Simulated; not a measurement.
# Li2SbZn, PBE: a self-consistent calculation at fixed positions

Program: an electronic-structure code (development build), plane waves with its own PAW datasets. The cell is a known structure type with other elements put in, then strained and with its atoms displaced. It was generated, and needn't be a real material.

## Input

Lengths are in Å, energies in eV and positions fractional. Keys for the starting density, mixing and convergence are left out.

```yaml
crystal:
  lattice:
    - [0.002638, 3.460582, 3.509834]
    - [3.490501, -0.000307, 3.512779]
    - [3.457901, 3.430927, 0.032293]
  atoms:
    - { symbol: Li, position: [0.245099, 0.281093, 0.265662] }
    - { symbol: Li, position: [0.792805, 0.765546, 0.775578] }
    - { symbol: Sb, position: [0.013765, 0.004862, 0.023581] }
    - { symbol: Zn, position: [0.540359, 0.579883, 0.417779] }
kpoints:
  mp_grid: { grid: [5, 5, 5], shift: [0.5, 0.0, 0.0] }
magnetization:
  spin_polarized: false
scf:
  occupations: { method: fermi_dirac }
  lower_state_search: "off"
hamiltonian:
  pseudopotentials: { kind: paw }
  xc: pbe
basis:
  ecutwfc: 420
```

## Result

- Free energy: -10214.0996 eV per cell, -2553.5249 eV per atom (its zero depends on the PAW datasets)
- Energy extrapolated to zero smearing: -10214.0815 eV per cell
- Valence electrons: 33
- k-points at the start of the run: 63
- Spin: not polarised

Electrons near each atom are the smooth valence density's integral over a sphere (radii in Å: Li 1.40, Sb 1.40, Zn 1.40). The spheres may overlap, only waves up to 11 Å⁻¹ are summed, and the values aren't ionic charges.

| Atom | Electrons |
|---|---|
| Li 1 | 2.56 |
| Li 2 | 2.61 |
| Sb 3 | 13.06 |
| Zn 4 | 10.96 |

Long-wave Fourier components of the smooth valence density, as its integral over the cell times exp(-iG·r), in electrons:

| h k l | d, Å | Re | Im |
|---|---|---|---|
| 0 1 0 | 4.022 | 2.26 | 4.33 |
| 1 1 1 | 4.021 | 0.65 | -0.36 |
| 1 0 0 | 4.018 | 2.19 | 1.40 |
| 0 0 1 | 3.972 | 2.51 | -6.35 |
| 1 1 0 | 3.495 | 12.7 | -6.36 |
| 0 1 1 | 3.473 | 15.0 | -0.53 |
| 1 0 1 | 3.446 | 14.6 | 1.01 |
| 1 2 1 | 2.476 | 15.4 | -8.89 |
| 2 1 1 | 2.464 | 16.2 | -7.61 |
| 1 -1 0 | 2.457 | 17.7 | 1.51 |
| 1 0 -1 | 2.451 | 15.8 | -4.69 |
| 0 1 -1 | 2.443 | 14.3 | -5.51 |
| 1 1 2 | 2.435 | 16.5 | -2.48 |
| 2 2 1 | 2.113 | 2.67 | 2.82 |

This state isn't known to be the ground state.
